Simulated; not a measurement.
# HoCr3, PBE: a self-consistent calculation at fixed positions

Program: an electronic-structure code (development build), plane waves with its own PAW datasets. The cell is a known structure type with other elements put in, at an estimated volume. It was generated, and needn't be a real material.

## Input

Lengths are in Å, energies in eV and positions fractional. Keys for the starting density, mixing and convergence are left out.

```yaml
crystal:
  lattice:
    - [3.95016819, 0.0, 0.0]
    - [0.0, 3.95016819, 0.0]
    - [0.0, 0.0, 3.95016819]
  atoms:
    - { symbol: Ho, position: [0.0, 0.0, 0.0] }
    - { symbol: Cr, position: [0.0, 0.5, 0.5] }
    - { symbol: Cr, position: [0.5, 0.0, 0.5] }
    - { symbol: Cr, position: [0.5, 0.5, 0.0] }
kpoints:
  mp_grid: { grid: [5, 5, 5], shift: [0.0, 0.0, 0.0] }
magnetization:
  spin_polarized: true
scf:
  occupations: { method: fermi_dirac }
hamiltonian:
  pseudopotentials: { kind: paw }
  xc: pbe
basis:
  ecutwfc: 420
```

## Result

- Free energy: -21449.4434 eV per cell, -5362.3609 eV per atom (its zero depends on the PAW datasets)
- Energy extrapolated to zero smearing: -21449.3289 eV per cell
- Valence electrons: 63
- k-points at the start of the run: 63 (the crystal's symmetry wasn't imposed)
- Spin: collinear
- Total spin moment of the cell: about 6.4 μB

Electrons near each atom are the smooth valence density's integral over a sphere (radii in Å: Ho 1.40, Cr 1.40). The spheres may overlap, only waves up to 11 Å⁻¹ are summed, and the values aren't ionic charges. The spin moments are the program's own, from other spheres that don't overlap.

| Atom | Electrons | Spin moment, μB |
|---|---|---|
| Ho 1 | 19.36 | 3.77 |
| Cr 2 | 13.42 | -2.57 |
| Cr 3 | 13.43 | 2.48 |
| Cr 4 | 13.43 | 2.48 |

Long-wave Fourier components of the smooth valence density, as its integral over the cell times exp(-iG·r), in electrons:

| h k l | d, Å | Re | Im |
|---|---|---|---|
| 0 0 1 | 3.950 | 4.95 | 0.00 |
| 0 1 0 | 3.950 | 4.95 | 0.00 |
| 1 0 0 | 3.950 | 4.91 | 0.00 |
| 0 1 1 | 2.793 | 3.90 | 0.00 |
| 0 1 -1 | 2.793 | 3.90 | 0.00 |
| 1 0 1 | 2.793 | 3.90 | 0.00 |
| 1 0 -1 | 2.793 | 3.90 | 0.00 |
| 1 1 0 | 2.793 | 3.90 | 0.00 |
| 1 -1 0 | 2.793 | 3.90 | 0.00 |
| 1 1 1 | 2.281 | 33.2 | 0.00 |
| 1 1 -1 | 2.281 | 33.2 | 0.00 |
| 1 -1 1 | 2.281 | 33.2 | 0.00 |
| 1 -1 -1 | 2.281 | 33.2 | 0.00 |
| 0 0 2 | 1.975 | 28.7 | 0.00 |

This state isn't known to be the ground state. An open f shell has many self-consistent states, and a run often ends in a higher one.
